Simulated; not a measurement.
# In11Ca3, RPBE: a self-consistent calculation at fixed positions

Program: an electronic-structure code (development build), plane waves with its own PAW datasets. The cell is a known structure type with other elements put in, then strained and with its atoms displaced. It was generated, and needn't be a real material.

## Input

Lengths are in Å, energies in eV and positions fractional. Keys for the starting density, mixing and convergence are left out.

```yaml
crystal:
  lattice:
    - [-2.547809, 7.51448, 5.637168]
    - [4.90435, -0.044096, -0.027996]
    - [2.420267, 7.313472, -5.437782]
  atoms:
    - { symbol: In, position: [0.511906, 0.003121, 0.49204] }
    - { symbol: In, position: [0.693772, 0.492516, 0.698662] }
    - { symbol: In, position: [0.291393, 0.493431, 0.308783] }
    - { symbol: In, position: [0.722687, 0.337361, 0.044736] }
    - { symbol: In, position: [0.95795, 0.351127, 0.285351] }
    - { symbol: In, position: [0.279011, 0.668272, 0.979695] }
    - { symbol: In, position: [0.033164, 0.653042, 0.712627] }
    - { symbol: In, position: [0.42268, 0.153071, 0.134677] }
    - { symbol: In, position: [0.862935, 0.130077, 0.584647] }
    - { symbol: In, position: [0.577372, 0.864285, 0.869435] }
    - { symbol: In, position: [0.140302, 0.853023, 0.431914] }
    - { symbol: Ca, position: [0.996419, 0.989432, 0.005831] }
    - { symbol: Ca, position: [0.30344, 0.295815, 0.68265] }
    - { symbol: Ca, position: [0.689455, 0.676933, 0.313179] }
kpoints:
  mp_grid: { grid: [2, 4, 2], shift: [0.0, 0.0, 0.5] }
magnetization:
  spin_polarized: false
scf:
  occupations: { method: fermi_dirac }
  lower_state_search: "off"
hamiltonian:
  pseudopotentials: { kind: paw }
  xc: rpbe
basis:
  ecutwfc: 420
```

## Result

- Free energy: -67132.0348 eV per cell, -4795.1453 eV per atom (its zero depends on the PAW datasets)
- Energy extrapolated to zero smearing: -67131.8940 eV per cell
- Valence electrons: 173
- k-points at the start of the run: 8
- Spin: not polarised

Electrons near each atom are the smooth valence density's integral over a sphere (radii in Å: In 1.40, Ca 1.40). The spheres may overlap, only waves up to 11 Å⁻¹ are summed, and the values aren't ionic charges.

| Atom | Electrons |
|---|---|
| In 1 | 11.40 |
| In 2 | 11.48 |
| In 3 | 11.51 |
| In 4 | 11.45 |
| In 5 | 11.47 |
| In 6 | 11.45 |
| In 7 | 11.54 |
| In 8 | 11.46 |
| In 9 | 11.50 |
| In 10 | 11.47 |
| In 11 | 11.57 |
| Ca 12 | 8.36 |
| Ca 13 | 8.36 |
| Ca 14 | 8.40 |

Long-wave Fourier components of the smooth valence density, as its integral over the cell times exp(-iG·r), in electrons:

| h k l | d, Å | Re | Im |
|---|---|---|---|
| 1 0 0 | 8.975 | -3.17 | 1.16 |
| 0 0 1 | 8.741 | -5.43 | -1.79 |
| 1 0 1 | 7.411 | -23.3 | 1.37 |
| 1 0 -1 | 5.522 | 1.00 | -0.52 |
| 1 -1 0 | 4.680 | -19.5 | -1.51 |
| 0 1 1 | 4.631 | -15.7 | 3.14 |
| 2 0 1 | 4.557 | 8.15 | 4.18 |
| 1 -1 -1 | 4.500 | -5.57 | -1.89 |
| 2 0 0 | 4.487 | -3.20 | -1.90 |
| 1 0 2 | 4.464 | 4.74 | -4.51 |
| 0 1 0 | 4.463 | -4.64 | -0.67 |
| 0 0 2 | 4.371 | 1.57 | -3.17 |
| 2 -1 0 | 3.894 | 2.79 | -0.57 |
| 1 -1 1 | 3.831 | 2.48 | 1.07 |

This state isn't known to be the ground state.
